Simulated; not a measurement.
# YbZrGa5, r2SCAN: a self-consistent calculation at fixed positions

Program: an electronic-structure code (development build), plane waves with its own PAW datasets. The cell is a known structure type with other elements put in, at an estimated volume. It was generated, and needn't be a real material.

## Input

Lengths are in Å, energies in eV and positions fractional. Keys for the starting density, mixing and convergence are left out.

```yaml
crystal:
  lattice:
    - [4.208902, 0.0, 0.0]
    - [0.0, 4.208902, 0.0]
    - [0.0, 0.0, 6.757347]
  atoms:
    - { symbol: Yb, position: [0.0, 0.0, 0.0] }
    - { symbol: Zr, position: [0.0, 0.0, 0.5] }
    - { symbol: Ga, position: [0.5, 0.5, 0.0] }
    - { symbol: Ga, position: [0.5, 0.0, 0.30735] }
    - { symbol: Ga, position: [0.0, 0.5, 0.30735] }
    - { symbol: Ga, position: [0.5, 0.0, 0.69265] }
    - { symbol: Ga, position: [0.0, 0.5, 0.69265] }
kpoints:
  mp_grid: { grid: [4, 4, 3], shift: [0.0, 0.0, 0.0] }
magnetization:
  spin_polarized: false
scf:
  occupations: { method: fermi_dirac }
  lower_state_search: standard
hamiltonian:
  pseudopotentials: { kind: paw }
  xc: r2scan
basis:
  ecutwfc: 500
```

## Result

- Free energy: -36952.1565 eV per cell, -5278.8795 eV per atom (its zero depends on the PAW datasets)
- Energy extrapolated to zero smearing: -36952.0857 eV per cell
- Valence electrons: 101
- k-points at the start of the run: 12
- Spin: not polarised

Electrons near each atom are the smooth valence density's integral over a sphere (radii in Å: Yb 1.40, Zr 1.40, Ga 1.40). The spheres may overlap, only waves up to 11 Å⁻¹ are summed, and the values aren't ionic charges.

| Atom | Electrons |
|---|---|
| Yb 1 | 22.17 |
| Zr 2 | 10.94 |
| Ga 3 | 11.95 |
| Ga 4 | 12.37 |
| Ga 5 | 12.37 |
| Ga 6 | 12.37 |
| Ga 7 | 12.37 |

Long-wave Fourier components of the smooth valence density, as its integral over the cell times exp(-iG·r), in electrons:

| h k l | d, Å | Re | Im |
|---|---|---|---|
| 0 0 1 | 6.757 | 6.74 | 0.00 |
| 0 1 0 | 4.209 | 17.1 | 0.00 |
| 1 0 0 | 4.209 | 17.1 | 0.00 |
| 0 1 1 | 3.573 | 0.93 | 0.00 |
| 0 1 -1 | 3.573 | 0.93 | 0.00 |
| 1 0 1 | 3.573 | 0.93 | 0.00 |
| 1 0 -1 | 3.573 | 0.93 | 0.00 |
| 0 0 2 | 3.379 | 4.98 | 0.00 |
| 1 1 0 | 2.976 | -4.89 | 0.00 |
| 1 -1 0 | 2.976 | -4.89 | 0.00 |
| 1 1 1 | 2.724 | 30.8 | 0.00 |
| 1 1 -1 | 2.724 | 30.8 | 0.00 |
| 1 -1 1 | 2.724 | 30.8 | 0.00 |
| 1 -1 -1 | 2.724 | 30.8 | 0.00 |

This state isn't known to be the ground state.
